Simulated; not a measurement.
# Br2Yb2O2, a composed functional +U: a self-consistent calculation at fixed positions

Program: an electronic-structure code (development build), plane waves with its own PAW datasets. The cell matches entry 1542172 of the Crystallography Open Database, at 0.997 times its volume per atom.

## Input

Lengths are in Å, energies in eV and positions fractional. Keys for the starting density, mixing and convergence are left out.

```yaml
crystal:
  lattice:
    - [3.78104435, 0.0, 0.0]
    - [0.0, 3.78104435, 0.0]
    - [0.0, 0.0, 8.30097433]
  atoms:
    - { symbol: Br, position: [0.0, 0.5, 0.67] }
    - { symbol: Br, position: [0.5, 0.0, 0.33] }
    - { symbol: Yb, position: [0.0, 0.5, 0.133] }
    - { symbol: Yb, position: [0.5, 0.0, 0.867] }
    - { symbol: O, position: [0.0, 0.0, 0.0] }
    - { symbol: O, position: [0.5, 0.5, 0.0] }
kpoints:
  mp_grid: { grid: [5, 5, 2], shift: [0.0, 0.0, 0.0] }
magnetization:
  spin_polarized: false
scf:
  occupations: { method: fermi_dirac }
hamiltonian:
  pseudopotentials: { kind: paw }
  xc: { exchange: { b88: 0.87, slater: 0.13 }, correlation: vwn5 }
  hubbard:
    projectors: all-electron-ortho-atomic
    sites: [{ species: Yb, l: f, u_eff: 7.27 }]
basis:
  ecutwfc: 420
```

## Result

- Free energy: -34518.7269 eV per cell, -5753.1211 eV per atom (its zero depends on the PAW datasets)
- Energy extrapolated to zero smearing: -34518.5892 eV per cell
- Valence electrons: 74
- k-points at the start of the run: 12
- Spin: not polarised

Electrons near each atom are the smooth valence density's integral over a sphere (radii in Å: Br 1.40, Yb 1.40, O 0.95). The spheres may overlap, only waves up to 11 Å⁻¹ are summed, and the values aren't ionic charges.

| Atom | Electrons |
|---|---|
| Br 1 | 6.11 |
| Br 2 | 6.11 |
| Yb 3 | 22.28 |
| Yb 4 | 22.28 |
| O 5 | 5.77 |
| O 6 | 5.77 |

Eigenvalues of the Hubbard occupation matrices (for one spin):

- Yb 3 4f: 0.77 0.99 0.99 1.00 1.00 1.00 1.00
- Yb 4 4f: 0.77 0.99 0.99 1.00 1.00 1.00 1.00

Long-wave Fourier components of the smooth valence density, as its integral over the cell times exp(-iG·r), in electrons:

| h k l | d, Å | Re | Im |
|---|---|---|---|
| 0 0 1 | 8.301 | 35.8 | 0.00 |
| 0 0 2 | 4.151 | 2.02 | 0.00 |
| 0 1 1 | 3.441 | 0.00 | 19.8 |
| 0 1 -1 | 3.441 | 0.00 | -19.8 |
| 1 0 1 | 3.441 | 0.00 | -19.8 |
| 1 0 -1 | 3.441 | 0.00 | 19.8 |
| 0 1 2 | 2.795 | 0.00 | 35.7 |
| 0 1 -2 | 2.795 | 0.00 | -35.7 |
| 1 0 2 | 2.795 | 0.00 | -35.7 |
| 1 0 -2 | 2.795 | 0.00 | 35.7 |
| 0 0 3 | 2.767 | -11.9 | 0.00 |
| 1 1 0 | 2.674 | -26.6 | 0.00 |
| 1 -1 0 | 2.674 | -26.6 | 0.00 |
| 1 1 1 | 2.545 | -9.85 | 0.00 |

This state isn't known to be the ground state.
